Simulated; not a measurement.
# SbSe3TeNa3, PBE: a self-consistent calculation at fixed positions

Program: an electronic-structure code (development build), plane waves with its own PAW datasets. The cell is a crystal's, with a point defect. It was generated, and needn't be a real material.

## Input

Lengths are in Å, energies in eV and positions fractional. Keys for the starting density, mixing and convergence are left out.

```yaml
crystal:
  lattice:
    - [-3.754216, 3.926887, 3.723607]
    - [3.879726, -3.973441, 3.89567]
    - [3.621658, 3.840883, -3.77016]
  atoms:
    - { symbol: Sb, position: [0.980246, 0.015247, 0.972728] }
    - { symbol: Se, position: [0.334537, 0.386753, 0.380639] }
    - { symbol: Se, position: [0.621086, 0.93828, 0.004474] }
    - { symbol: Te, position: [0.972595, 0.025072, 0.603758] }
    - { symbol: Se, position: [0.950837, 0.587409, 0.012254] }
    - { symbol: Na, position: [0.022253, 0.512758, 0.511864] }
    - { symbol: Na, position: [0.550523, 0.994827, 0.543351] }
    - { symbol: Na, position: [0.482482, 0.469069, 0.003043] }
kpoints:
  mp_grid: { grid: [4, 4, 4], shift: [0.0, 0.5, 0.5] }
magnetization:
  spin_polarized: false
scf:
  occupations: { method: gaussian, width: 0.0377 }
  lower_state_search: "off"
hamiltonian:
  pseudopotentials: { kind: paw }
  xc: pbe
basis:
  ecutwfc: 420
```

## Result

- Free energy: -34333.9029 eV per cell, -4291.7379 eV per atom (its zero depends on the PAW datasets)
- Energy extrapolated to zero smearing: -34333.9029 eV per cell
- Valence electrons: 106
- k-points at the start of the run: 32
- Spin: not polarised

Electrons near each atom are the smooth valence density's integral over a sphere (radii in Å: Sb 1.40, Se 1.40, Te 1.40, Na 1.40). The spheres may overlap, only waves up to 11 Å⁻¹ are summed, and the values aren't ionic charges.

| Atom | Electrons |
|---|---|
| Sb 1 | 13.38 |
| Se 2 | 15.02 |
| Se 3 | 15.15 |
| Te 4 | 14.35 |
| Se 5 | 14.86 |
| Na 6 | 8.21 |
| Na 7 | 8.30 |
| Na 8 | 8.25 |

Long-wave Fourier components of the smooth valence density, as its integral over the cell times exp(-iG·r), in electrons:

| h k l | d, Å | Re | Im |
|---|---|---|---|
| 1 -1 0 | 5.487 | 15.6 | 16.3 |
| 0 1 -1 | 5.468 | 7.09 | -2.09 |
| 0 1 0 | 5.432 | 7.86 | -0.40 |
| 1 0 0 | 5.407 | 13.9 | 6.15 |
| 0 0 1 | 5.302 | 11.7 | 1.62 |
| 1 0 -1 | 5.256 | 11.4 | 7.52 |
| 1 -1 1 | 3.882 | -0.53 | -6.69 |
| 1 1 -1 | 3.808 | -8.21 | -11.5 |
| 1 -1 -1 | 3.748 | 1.58 | -3.46 |
| 1 -2 1 | 3.209 | 3.58 | 30.8 |
| 0 2 -1 | 3.176 | -2.64 | -14.3 |
| 1 -2 0 | 3.163 | 2.36 | 38.7 |
| 2 -1 0 | 3.147 | -1.33 | -27.2 |
| 1 1 0 | 3.116 | -11.2 | 23.7 |

This state isn't known to be the ground state.
